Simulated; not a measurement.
# Ti4Si4, r2SCAN: a self-consistent calculation at fixed positions

Program: an electronic-structure code (development build), plane waves with its own PAW datasets. The cell is strained, with displaced atoms. It was generated, and needn't be a real material.

## Input

Lengths are in Å, energies in eV and positions fractional. Keys for the starting density, mixing and convergence are left out.

```yaml
crystal:
  lattice:
    - [3.595551, -0.007703, -0.005544]
    - [-0.013823, 6.478352, -0.008377]
    - [-0.00762, -0.006417, 4.966001]
  atoms:
    - { symbol: Ti, position: [0.989171, 0.511426, 0.98271] }
    - { symbol: Ti, position: [0.506105, 0.503771, 0.473853] }
    - { symbol: Si, position: [0.034438, 0.763306, 0.6321] }
    - { symbol: Si, position: [0.025075, 0.233631, 0.663492] }
    - { symbol: Si, position: [0.530577, 0.259046, 0.06355] }
    - { symbol: Si, position: [0.475379, 0.716947, 0.074098] }
    - { symbol: Ti, position: [0.533592, 0.999324, 0.509475] }
    - { symbol: Ti, position: [0.017937, 0.987946, 0.015504] }
kpoints:
  mp_grid: { grid: [5, 3, 4], shift: [0.5, 0.5, 0.0] }
magnetization:
  spin_polarized: false
scf:
  occupations: { method: fermi_dirac }
  lower_state_search: "off"
hamiltonian:
  pseudopotentials: { kind: paw }
  xc: r2scan
basis:
  ecutwfc: 500
```

## Result

- Free energy: -12574.3659 eV per cell, -1571.7957 eV per atom (its zero depends on the PAW datasets)
- Energy extrapolated to zero smearing: -12574.2663 eV per cell
- Valence electrons: 64
- k-points at the start of the run: 31
- Spin: not polarised

Electrons near each atom are the smooth valence density's integral over a sphere (radii in Å: Ti 1.40, Si 1.40). The spheres may overlap, only waves up to 11 Å⁻¹ are summed, and the values aren't ionic charges.

| Atom | Electrons |
|---|---|
| Ti 1 | 11.68 |
| Ti 2 | 11.08 |
| Si 3 | 3.87 |
| Si 4 | 3.83 |
| Si 5 | 3.69 |
| Si 6 | 3.93 |
| Ti 7 | 11.18 |
| Ti 8 | 11.36 |

Long-wave Fourier components of the smooth valence density, as its integral over the cell times exp(-iG·r), in electrons:

| h k l | d, Å | Re | Im |
|---|---|---|---|
| 0 1 0 | 6.478 | -0.26 | 1.83 |
| 0 0 1 | 4.966 | 1.68 | 1.10 |
| 0 1 -1 | 3.946 | -1.20 | -0.04 |
| 0 1 1 | 3.936 | -0.49 | 1.41 |
| 1 0 0 | 3.595 | 0.25 | 1.11 |
| 0 2 0 | 3.239 | 25.6 | -0.74 |
| 1 -1 0 | 3.150 | 0.10 | -1.00 |
| 1 1 0 | 3.138 | 1.22 | 0.80 |
| 1 0 -1 | 2.917 | 25.1 | -5.18 |
| 1 0 1 | 2.908 | 25.4 | 1.55 |
| 0 2 -1 | 2.716 | -0.43 | 1.19 |
| 0 2 1 | 2.710 | -0.33 | -1.04 |
| 1 -1 -1 | 2.661 | -0.11 | -0.70 |
| 1 -1 1 | 2.658 | -0.40 | -6.04 |

This state isn't known to be the ground state.
